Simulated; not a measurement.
# U2Fe6B4, PBE: a self-consistent calculation at fixed positions

Program: an electronic-structure code (development build), plane waves with its own PAW datasets. The cell matches entry 1510697 of the Crystallography Open Database, at 1.011 times its volume per atom.

## Input

Lengths are in Å, energies in eV and positions fractional. Keys for the starting density, mixing and convergence are left out.

```yaml
crystal:
  lattice:
    - [5.07005401, 0.0, 0.0]
    - [-2.535027, 4.39079124, 0.0]
    - [0.0, 0.0, 6.01661131]
  atoms:
    - { symbol: U, position: [0.0, 0.0, 0.0] }
    - { symbol: U, position: [0.0, 0.0, 0.5] }
    - { symbol: Fe, position: [0.5, 0.0, 0.25] }
    - { symbol: Fe, position: [0.5, 0.0, 0.75] }
    - { symbol: Fe, position: [0.5, 0.5, 0.25] }
    - { symbol: Fe, position: [0.5, 0.5, 0.75] }
    - { symbol: Fe, position: [0.0, 0.5, 0.25] }
    - { symbol: Fe, position: [0.0, 0.5, 0.75] }
    - { symbol: B, position: [0.3333, 0.6667, 0.0] }
    - { symbol: B, position: [0.3333, 0.6667, 0.5] }
    - { symbol: B, position: [0.6666, 0.3333, 0.0] }
    - { symbol: B, position: [0.6666, 0.3333, 0.5] }
kpoints:
  mp_grid: { grid: [4, 4, 3], shift: [0.0, 0.0, 0.0] }
magnetization:
  spin_polarized: true
scf:
  occupations: { method: methfessel_paxton, width: 0.013 }
hamiltonian:
  pseudopotentials: { kind: paw }
  xc: pbe
basis:
  ecutwfc: 420
```

## Result

- Free energy: -55692.5710 eV per cell, -4641.0476 eV per atom (its zero depends on the PAW datasets)
- Energy extrapolated to zero smearing: -55692.5710 eV per cell
- Valence electrons: 136
- k-points at the start of the run: 14
- Spin: collinear
- Total spin moment of the cell: about 1.2 μB

Electrons near each atom are the smooth valence density's integral over a sphere (radii in Å: U 1.40, Fe 1.40, B 1.15). The spheres may overlap, only waves up to 11 Å⁻¹ are summed, and the values aren't ionic charges. The spin moments are the program's own, from other spheres that don't overlap.

| Atom | Electrons | Spin moment, μB |
|---|---|---|
| U 1 | 11.05 | -1.33 |
| U 2 | 11.05 | -1.33 |
| Fe 3 | 16.47 | 0.75 |
| Fe 4 | 16.47 | 0.75 |
| Fe 5 | 16.47 | 0.75 |
| Fe 6 | 16.47 | 0.75 |
| Fe 7 | 16.47 | 0.75 |
| Fe 8 | 16.47 | 0.75 |
| B 9 | 3.11 | -0.05 |
| B 10 | 3.11 | -0.05 |
| B 11 | 3.11 | -0.05 |
| B 12 | 3.11 | -0.05 |

Long-wave Fourier components of the smooth valence density, as the integral over the cell of the density times exp(-iG·r), in electrons:

| h k l | d, Å | Re | Im |
|---|---|---|---|
| 1 0 0 | 4.391 | -13.7 | 0.00 |
| 1 -1 0 | 4.391 | -13.7 | 0.00 |
| 0 1 0 | 4.391 | -13.7 | 0.00 |
| 0 0 2 | 3.008 | -52.5 | 0.00 |
| 2 -1 0 | 2.535 | -8.86 | 0.00 |
| 1 1 0 | 2.535 | -8.85 | 0.00 |
| 1 -2 0 | 2.535 | -8.85 | 0.00 |
| 1 0 2 | 2.482 | 25.6 | 0.00 |
| 1 0 -2 | 2.482 | 25.6 | 0.00 |
| 1 -1 2 | 2.482 | 25.6 | 0.00 |
| 1 -1 -2 | 2.482 | 25.6 | 0.00 |
| 0 1 2 | 2.482 | 25.6 | 0.00 |
| 0 1 -2 | 2.482 | 25.6 | 0.00 |
| 2 0 0 | 2.195 | 58.5 | 0.00 |

This state isn't known to be the ground state. An open f shell has many self-consistent states, and a run often ends in a higher one.
